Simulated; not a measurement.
# O4Cl2Cd2Bi2PbBSc3, a composed functional: a self-consistent calculation at fixed positions

Program: an electronic-structure code (development build), plane waves with its own PAW datasets. The cell is a stack of two films. It was generated, and needn't be a real material.

## Input

Lengths are in Å, energies in eV and positions fractional. Keys for the starting density, mixing and convergence are left out.

```yaml
crystal:
  lattice:
    - [4.415903, 0.007093, -0.076158]
    - [-0.008647, -5.490663, -0.001975]
    - [-0.224001, 0.004765, 12.782277]
  atoms:
    - { symbol: O, position: [0.806508, 0.33851, 0.358412] }
    - { symbol: O, position: [0.307743, 0.443678, 0.521886] }
    - { symbol: O, position: [0.815571, 0.197128, 0.069165] }
    - { symbol: O, position: [0.307152, 0.348997, 0.195876] }
    - { symbol: Cl, position: [0.302315, 0.812128, 0.326596] }
    - { symbol: Cl, position: [0.802986, 0.988314, 0.553966] }
    - { symbol: Cd, position: [0.303828, 0.21744, 0.382883] }
    - { symbol: Cd, position: [0.790577, 0.57595, 0.493972] }
    - { symbol: Bi, position: [0.81398, 0.480553, 0.18952] }
    - { symbol: Bi, position: [0.312185, 0.05657, 0.071025] }
    - { symbol: Pb, position: [0.23242, 0.395135, 0.709956] }
    - { symbol: B, position: [0.725042, 0.895527, 0.87785] }
    - { symbol: Sc, position: [0.728732, 0.901893, 0.71641] }
    - { symbol: Sc, position: [0.724849, 0.396379, 0.878678] }
    - { symbol: Sc, position: [0.230611, 0.898416, 0.879748] }
kpoints:
  mp_grid: { grid: [4, 4, 2], shift: [0.0, 0.5, 0.0] }
magnetization:
  spin_polarized: false
scf:
  occupations: { method: cold, width: 0.1058 }
  lower_state_search: "off"
hamiltonian:
  pseudopotentials: { kind: paw }
  xc: { exchange: r2scan, correlation: pbesol }
basis:
  ecutwfc: 500
```

## Result

- Free energy: -64383.0961 eV per cell, -4292.2064 eV per atom (its zero depends on the PAW datasets)
- Energy extrapolated to zero smearing: -64383.0960 eV per cell
- Valence electrons: 158
- k-points at the start of the run: 16
- Spin: not polarised

Electrons near each atom are the smooth valence density's integral over a sphere (radii in Å: O 0.95, Cl 1.28, Cd 1.40, Bi 1.40, Pb 1.40, B 1.15, Sc 1.40). The spheres may overlap, only waves up to 11 Å⁻¹ are summed, and the values aren't ionic charges.

| Atom | Electrons |
|---|---|
| O 1 | 5.64 |
| O 2 | 5.59 |
| O 3 | 5.67 |
| O 4 | 5.66 |
| Cl 5 | 6.30 |
| Cl 6 | 6.44 |
| Cd 7 | 18.73 |
| Cd 8 | 18.68 |
| Bi 9 | 12.63 |
| Bi 10 | 12.76 |
| Pb 11 | 12.03 |
| B 12 | 2.89 |
| Sc 13 | 9.87 |
| Sc 14 | 9.26 |
| Sc 15 | 9.82 |

Long-wave Fourier components of the smooth valence density, as its integral over the cell times exp(-iG·r), in electrons:

| h k l | d, Å | Re | Im |
|---|---|---|---|
| 0 0 1 | 12.777 | -15.5 | -9.03 |
| 0 0 2 | 6.388 | 5.33 | 10.1 |
| 0 1 0 | 5.491 | -13.7 | -25.6 |
| 0 1 -1 | 5.046 | 40.4 | -9.82 |
| 0 1 1 | 5.043 | 3.16 | 5.91 |
| 1 0 0 | 4.414 | -1.68 | 0.18 |
| 0 0 3 | 4.259 | -14.7 | -18.4 |
| 1 0 -1 | 4.217 | 6.95 | -6.92 |
| 0 1 -2 | 4.166 | -0.06 | 0.03 |
| 0 1 2 | 4.162 | 5.79 | 5.01 |
| 1 0 1 | 4.128 | -9.84 | -2.70 |
| 1 0 -2 | 3.692 | -8.86 | 14.7 |
| 1 0 2 | 3.574 | 10.5 | 3.70 |
| 1 -1 0 | 3.446 | 9.89 | -24.7 |

This state isn't known to be the ground state.
